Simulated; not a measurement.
# SnCoS4Cu2, r2SCAN: a self-consistent calculation at fixed positions

Program: an electronic-structure code (development build), plane waves with its own PAW datasets. The cell is disordered. It was generated, and needn't be a real material.

## Input

Lengths are in Å, energies in eV and positions fractional. Keys for the starting density, mixing and convergence are left out.

```yaml
crystal:
  lattice:
    - [5.082306, 0.689322, 0.155171]
    - [-0.135776, 4.74801, -0.305546]
    - [0.32895, 0.075423, 6.552301]
  atoms:
    - { symbol: Sn, position: [0.342292, 0.544329, 0.129271] }
    - { symbol: Co, position: [0.53471, 0.898895, 0.813063] }
    - { symbol: S, position: [0.052775, 0.017067, 0.000567] }
    - { symbol: S, position: [0.983723, 0.990882, 0.586693] }
    - { symbol: S, position: [0.48855, 0.388368, 0.638065] }
    - { symbol: S, position: [0.386043, 0.053888, 0.345502] }
    - { symbol: Cu, position: [0.839508, 0.387374, 0.311764] }
    - { symbol: Cu, position: [0.986027, 0.500141, 0.798376] }
kpoints:
  mp_grid: { grid: [4, 4, 3], shift: [0.0, 0.0, 0.5] }
magnetization:
  spin_polarized: false
scf:
  occupations: { method: gaussian, width: 0.011 }
  lower_state_search: "off"
hamiltonian:
  pseudopotentials: { kind: paw }
  xc: r2scan
basis:
  ecutwfc: 500
```

## Result

- Free energy: -28050.3224 eV per cell, -3506.2903 eV per atom (its zero depends on the PAW datasets)
- Energy extrapolated to zero smearing: -28050.3223 eV per cell
- Valence electrons: 93
- k-points at the start of the run: 26
- Spin: not polarised

Electrons near each atom are the smooth valence density's integral over a sphere (radii in Å: Sn 1.40, Co 1.39, S 1.32, Cu 1.40). The spheres may overlap, only waves up to 11 Å⁻¹ are summed, and the values aren't ionic charges.

| Atom | Electrons |
|---|---|
| Sn 1 | 12.04 |
| Co 2 | 16.01 |
| S 3 | 5.10 |
| S 4 | 5.05 |
| S 5 | 5.12 |
| S 6 | 5.12 |
| Cu 7 | 18.04 |
| Cu 8 | 18.07 |

Long-wave Fourier components of the smooth valence density, as the integral over the cell of the density times exp(-iG·r), in electrons:

| h k l | d, Å | Re | Im |
|---|---|---|---|
| 0 0 1 | 6.526 | 7.64 | 8.55 |
| 1 0 0 | 5.084 | 6.15 | 5.66 |
| 0 1 0 | 4.725 | -18.8 | -3.50 |
| 1 0 1 | 4.193 | -2.80 | -9.41 |
| 0 1 -1 | 3.947 | 12.8 | 0.61 |
| 1 0 -1 | 3.850 | -3.80 | -9.00 |
| 0 1 1 | 3.717 | -16.3 | 20.2 |
| 1 1 0 | 3.665 | -13.1 | -16.1 |
| 1 -1 0 | 3.287 | -28.7 | 7.60 |
| 0 0 2 | 3.263 | -30.0 | 17.0 |
| 1 1 1 | 3.215 | -11.3 | -22.0 |
| 1 1 -1 | 3.176 | 1.06 | 31.2 |
| 1 -1 1 | 3.062 | -7.60 | 5.56 |
| 1 0 2 | 2.862 | -20.1 | -3.48 |

This state isn't known to be the ground state. Spin polarisation was switched off, and a magnetic state may lie much lower.
